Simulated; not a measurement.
# PtCoF6, r2SCAN: a self-consistent calculation at fixed positions

Program: an electronic-structure code (development build), plane waves with its own PAW datasets. The cell is strained, with displaced atoms. It was generated, and needn't be a real material.

## Input

Lengths are in Å, energies in eV and positions fractional. Keys for the starting density, mixing and convergence are left out.

```yaml
crystal:
  lattice:
    - [4.878274, -0.026065, 0.128072]
    - [-2.461711, 4.163867, -0.130777]
    - [0.13296, -2.838171, 4.613749]
  atoms:
    - { symbol: Pt, position: [0.99353, 0.984159, 0.990344] }
    - { symbol: Co, position: [0.50201, 0.004616, 0.506692] }
    - { symbol: F, position: [0.234401, 0.891484, 0.754819] }
    - { symbol: F, position: [0.865844, 0.110117, 0.749128] }
    - { symbol: F, position: [0.620741, 0.488226, 0.742889] }
    - { symbol: F, position: [0.769635, 0.128396, 0.237826] }
    - { symbol: F, position: [0.119053, 0.888593, 0.2663] }
    - { symbol: F, position: [0.366742, 0.511505, 0.248187] }
kpoints:
  mp_grid: { grid: [5, 5, 4], shift: [0.0, 0.5, 0.5] }
magnetization:
  spin_polarized: true
scf:
  occupations: { method: fermi_dirac, width: 0.0773 }
hamiltonian:
  pseudopotentials: { kind: paw }
  xc: r2scan
basis:
  ecutwfc: 500
```

## Result

- Free energy: -22522.3544 eV per cell, -2815.2943 eV per atom (its zero depends on the PAW datasets)
- Energy extrapolated to zero smearing: -22522.3543 eV per cell
- Valence electrons: 77
- k-points at the start of the run: 50
- Spin: collinear
- Total spin moment of the cell: about 3.0 μB

Electrons near each atom are the smooth valence density's integral over a sphere (radii in Å: Pt 1.40, Co 1.39, F 0.96). The spheres may overlap, only waves up to 11 Å⁻¹ are summed, and the values aren't ionic charges. The spin moments are the program's own, from other spheres that don't overlap.

| Atom | Electrons | Spin moment, μB |
|---|---|---|
| Pt 1 | 18.40 | 0.03 |
| Co 2 | 17.42 | 2.45 |
| F 3 | 6.96 | 0.04 |
| F 4 | 6.79 | 0.03 |
| F 5 | 6.87 | 0.05 |
| F 6 | 6.89 | 0.04 |
| F 7 | 6.76 | 0.03 |
| F 8 | 6.82 | 0.05 |

Long-wave Fourier components of the smooth valence density, as the integral over the cell of the density times exp(-iG·r), in electrons:

| h k l | d, Å | Re | Im |
|---|---|---|---|
| 0 0 1 | 4.563 | -0.79 | 1.43 |
| 1 0 0 | 4.034 | 0.53 | 0.75 |
| 0 1 -1 | 4.006 | -1.21 | -0.85 |
| 1 -1 0 | 3.965 | 0.64 | -0.99 |
| 1 -1 1 | 3.693 | 32.0 | 0.99 |
| 1 0 -1 | 3.526 | 30.0 | 1.43 |
| 0 1 0 | 3.500 | 31.0 | 0.30 |
| 1 0 1 | 2.687 | 16.6 | -0.04 |
| 0 1 -2 | 2.681 | 17.7 | -0.11 |
| 1 -1 -1 | 2.582 | 14.3 | 0.17 |
| 2 -1 0 | 2.437 | 5.99 | -0.91 |
| 1 -2 1 | 2.416 | 5.72 | -1.06 |
| 1 1 -1 | 2.396 | 7.59 | 1.21 |
| 1 -1 2 | 2.363 | -2.26 | 1.28 |

This state isn't known to be the ground state.
